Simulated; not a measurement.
# Te4Zr5, LDA: a self-consistent calculation at fixed positions

Program: an electronic-structure code (development build), plane waves with its own PAW datasets. The cell is a slab in vacuum. It was generated, and needn't be a real material.

## Input

Lengths are in Å, energies in eV and positions fractional. Keys for the starting density, mixing and convergence are left out.

```yaml
crystal:
  lattice:
    - [7.682777, 0.0, 0.0]
    - [0.942977, -3.651017, 0.0]
    - [0.0, 0.0, 14.615687]
  atoms:
    - { symbol: Te, position: [0.780072, 0.808387, 0.412997] }
    - { symbol: Te, position: [0.653043, 0.939739, 0.130459] }
    - { symbol: Te, position: [0.258125, 0.643188, 0.094396] }
    - { symbol: Te, position: [0.329308, 0.573805, 0.366281] }
    - { symbol: Zr, position: [0.983203, 0.764551, 0.255454] }
    - { symbol: Zr, position: [0.939669, 0.25502, 0.086421] }
    - { symbol: Zr, position: [0.311485, 0.076172, 0.225836] }
    - { symbol: Zr, position: [0.071644, 0.201834, 0.420143] }
    - { symbol: Zr, position: [0.666302, 0.381417, 0.276443] }
kpoints:
  mp_grid: { grid: [3, 5, 1], shift: [0.5, 0.0, 0.0] }
magnetization:
  spin_polarized: false
scf:
  occupations: { method: gaussian, width: 0.1461 }
  lower_state_search: "off"
hamiltonian:
  pseudopotentials: { kind: paw }
  xc: lda
basis:
  ecutwfc: 420
```

## Result

- Free energy: -47700.7775 eV per cell, -5300.0864 eV per atom (its zero depends on the PAW datasets)
- Energy extrapolated to zero smearing: -47700.7565 eV per cell
- Valence electrons: 124
- k-points at the start of the run: 8
- Spin: not polarised

Electrons near each atom are the smooth valence density's integral over a sphere (radii in Å: Te 1.40, Zr 1.40). The spheres may overlap, only waves up to 11 Å⁻¹ are summed, and the values aren't ionic charges.

| Atom | Electrons |
|---|---|
| Te 1 | 14.37 |
| Te 2 | 14.35 |
| Te 3 | 14.34 |
| Te 4 | 14.43 |
| Zr 5 | 10.29 |
| Zr 6 | 10.03 |
| Zr 7 | 10.37 |
| Zr 8 | 10.14 |
| Zr 9 | 10.26 |

Long-wave Fourier components of the smooth valence density, as the integral over the cell of the density times exp(-iG·r), in electrons:

| h k l | d, Å | Re | Im |
|---|---|---|---|
| 0 0 1 | 14.616 | -0.96 | -85.8 |
| 1 0 0 | 7.439 | 7.14 | -1.31 |
| 0 0 2 | 7.308 | -10.6 | -0.03 |
| 1 0 1 | 6.629 | -5.10 | -4.10 |
| 1 0 -1 | 6.629 | -2.69 | -2.59 |
| 1 0 2 | 5.213 | 8.57 | 4.27 |
| 1 0 -2 | 5.213 | 8.97 | -3.04 |
| 0 0 3 | 4.872 | -1.15 | -33.6 |
| 1 0 3 | 4.076 | -0.43 | -13.1 |
| 1 0 -3 | 4.076 | 0.94 | 0.89 |
| 2 0 0 | 3.719 | -22.9 | 3.72 |
| 1 1 0 | 3.659 | 2.16 | 11.1 |
| 0 0 4 | 3.654 | -24.1 | -0.22 |
| 0 1 0 | 3.651 | 1.23 | 12.7 |

This state isn't known to be the ground state.
